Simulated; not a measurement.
# C4CaSrO8, r2SCAN: a self-consistent calculation at fixed positions

Program: an electronic-structure code (development build), plane waves with its own PAW datasets. The cell is a known structure type with other elements put in, then strained and with its atoms displaced. It was generated, and needn't be a real material.

## Input

Lengths are in Å, energies in eV and positions fractional. Keys for the starting density, mixing and convergence are left out.

```yaml
crystal:
  lattice:
    - [0.051605, -0.071287, 4.792256]
    - [3.932236, -4.370718, 2.500987]
    - [3.750258, 4.253864, -2.418461]
  atoms:
    - { symbol: C, position: [0.616899, 0.105115, 0.464358] }
    - { symbol: C, position: [0.312591, 0.872269, 0.544183] }
    - { symbol: C, position: [0.575033, 0.588976, 0.893127] }
    - { symbol: C, position: [0.273376, 0.445315, 0.117891] }
    - { symbol: Ca, position: [0.91722, 0.51012, 0.493135] }
    - { symbol: Sr, position: [0.037074, 0.972288, 0.014852] }
    - { symbol: O, position: [0.289956, 0.136846, 0.463761] }
    - { symbol: O, position: [0.893221, 0.882242, 0.531817] }
    - { symbol: O, position: [0.264576, 0.563506, 0.86776] }
    - { symbol: O, position: [0.926199, 0.479181, 0.141346] }
    - { symbol: O, position: [0.423953, 0.702707, 0.377487] }
    - { symbol: O, position: [0.79425, 0.335986, 0.679908] }
    - { symbol: O, position: [0.598823, 0.192514, 0.191802] }
    - { symbol: O, position: [0.604569, 0.789556, 0.821905] }
kpoints:
  mp_grid: { grid: [4, 3, 3], shift: [0.0, 0.0, 0.0] }
magnetization:
  spin_polarized: false
scf:
  occupations: { method: fermi_dirac }
  lower_state_search: "off"
hamiltonian:
  pseudopotentials: { kind: paw }
  xc: r2scan
basis:
  ecutwfc: 500
```

## Result

- Free energy: -10915.9277 eV per cell, -779.7091 eV per atom (its zero depends on the PAW datasets)
- Energy extrapolated to zero smearing: -10915.8957 eV per cell
- Valence electrons: 84
- k-points at the start of the run: 19
- Spin: not polarised

Electrons near each atom are the smooth valence density's integral over a sphere (radii in Å: C 1.06, Ca 1.40, Sr 1.40, O 0.95). The spheres may overlap, only waves up to 11 Å⁻¹ are summed, and the values aren't ionic charges.

| Atom | Electrons |
|---|---|
| C 1 | 3.77 |
| C 2 | 3.88 |
| C 3 | 3.74 |
| C 4 | 3.32 |
| Ca 5 | 8.93 |
| Sr 6 | 8.01 |
| O 7 | 5.71 |
| O 8 | 5.69 |
| O 9 | 5.71 |
| O 10 | 5.63 |
| O 11 | 5.86 |
| O 12 | 5.49 |
| O 13 | 5.54 |
| O 14 | 5.68 |

Long-wave Fourier components of the smooth valence density, as its integral over the cell times exp(-iG·r), in electrons:

| h k l | d, Å | Re | Im |
|---|---|---|---|
| 0 1 0 | 5.799 | -5.70 | 4.44 |
| 0 0 1 | 5.629 | -7.54 | -0.44 |
| 0 1 -1 | 4.274 | 3.05 | 2.24 |
| 1 1 -1 | 4.232 | 4.30 | 2.60 |
| 1 0 0 | 4.127 | 1.94 | 4.01 |
| 1 1 0 | 4.103 | 0.27 | -4.22 |
| 1 0 -1 | 4.027 | 3.67 | -3.60 |
| 0 1 1 | 3.839 | -11.4 | -0.35 |
| 1 2 -1 | 3.022 | -3.89 | 1.84 |
| 1 1 -2 | 2.944 | -6.69 | -0.21 |
| 1 -1 0 | 2.918 | -6.85 | -0.15 |
| 1 0 1 | 2.901 | -3.47 | -2.21 |
| 0 2 0 | 2.900 | 6.68 | -0.88 |
| 1 2 0 | 2.892 | 10.4 | 8.50 |

This state isn't known to be the ground state.
